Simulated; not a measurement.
# Pb3C6In6, PBE: a self-consistent calculation at fixed positions

Program: an electronic-structure code (development build), plane waves with its own PAW datasets. The cell is a known structure type with other elements put in, then strained and with its atoms displaced. It was generated, and needn't be a real material.

## Input

Lengths are in Å, energies in eV and positions fractional. Keys for the starting density, mixing and convergence are left out.

```yaml
crystal:
  lattice:
    - [9.271346, -0.27861, 0.048442]
    - [-4.876951, 8.35656, -0.070352]
    - [0.021386, -0.023516, 4.056725]
  atoms:
    - { symbol: Pb, position: [0.496859, 0.498897, 0.494493] }
    - { symbol: Pb, position: [0.995065, 0.5047, 0.496157] }
    - { symbol: Pb, position: [0.496908, 0.999889, 0.504053] }
    - { symbol: C, position: [0.908314, 0.82089, 0.005734] }
    - { symbol: C, position: [0.088448, 0.912098, 0.016918] }
    - { symbol: C, position: [0.176317, 0.088113, 0.001307] }
    - { symbol: C, position: [0.08385, 0.165839, 0.990042] }
    - { symbol: C, position: [0.909239, 0.086967, 0.999622] }
    - { symbol: C, position: [0.824863, 0.912118, 0.997658] }
    - { symbol: In, position: [0.796781, 0.594298, 0.99417] }
    - { symbol: In, position: [0.210377, 0.802254, 0.010692] }
    - { symbol: In, position: [0.411254, 0.200309, 0.996172] }
    - { symbol: In, position: [0.20724, 0.406342, 0.997892] }
    - { symbol: In, position: [0.798642, 0.207952, 0.998297] }
    - { symbol: In, position: [0.5917, 0.791922, 0.011679] }
kpoints:
  mp_grid: { grid: [3, 3, 5], shift: [0.5, 0.5, 0.0] }
magnetization:
  spin_polarized: false
scf:
  occupations: { method: cold, width: 0.026 }
  lower_state_search: "off"
hamiltonian:
  pseudopotentials: { kind: paw }
  xc: pbe
basis:
  ecutwfc: 420
```

## Result

- Free energy: -70798.3969 eV per cell, -4719.8931 eV per atom (its zero depends on the PAW datasets)
- Energy extrapolated to zero smearing: -70798.3971 eV per cell
- Valence electrons: 144
- k-points at the start of the run: 23
- Spin: not polarised

Electrons near each atom are the smooth valence density's integral over a sphere (radii in Å: Pb 1.40, C 1.06, In 1.40). The spheres may overlap, only waves up to 11 Å⁻¹ are summed, and the values aren't ionic charges.

| Atom | Electrons |
|---|---|
| Pb 1 | 12.08 |
| Pb 2 | 12.04 |
| Pb 3 | 12.08 |
| C 4 | 4.57 |
| C 5 | 4.52 |
| C 6 | 4.59 |
| C 7 | 4.61 |
| C 8 | 4.61 |
| C 9 | 4.55 |
| In 10 | 11.81 |
| In 11 | 11.76 |
| In 12 | 11.80 |
| In 13 | 11.66 |
| In 14 | 11.72 |
| In 15 | 11.82 |

Long-wave Fourier components of the smooth valence density, as its integral over the cell times exp(-iG·r), in electrons:

| h k l | d, Å | Re | Im |
|---|---|---|---|
| 1 -1 0 | 8.277 | -2.83 | -1.33 |
| 0 1 0 | 8.206 | -2.61 | 0.43 |
| 1 0 0 | 7.867 | -3.63 | 0.00 |
| 1 -2 0 | 4.837 | -16.2 | -0.90 |
| 2 -1 0 | 4.629 | -15.1 | -0.30 |
| 1 1 0 | 4.592 | -15.3 | -1.12 |
| 2 -2 0 | 4.138 | 7.61 | 3.12 |
| 0 2 0 | 4.103 | 6.99 | -0.49 |
| 0 0 1 | 4.056 | 44.9 | -1.06 |
| 2 0 0 | 3.933 | 6.54 | 2.66 |
| 1 -1 1 | 3.663 | 16.5 | 0.27 |
| 0 1 -1 | 3.652 | 14.7 | -0.10 |
| 1 -1 -1 | 3.622 | 16.0 | 0.20 |
| 0 1 1 | 3.621 | 18.0 | -0.21 |

This state isn't known to be the ground state.
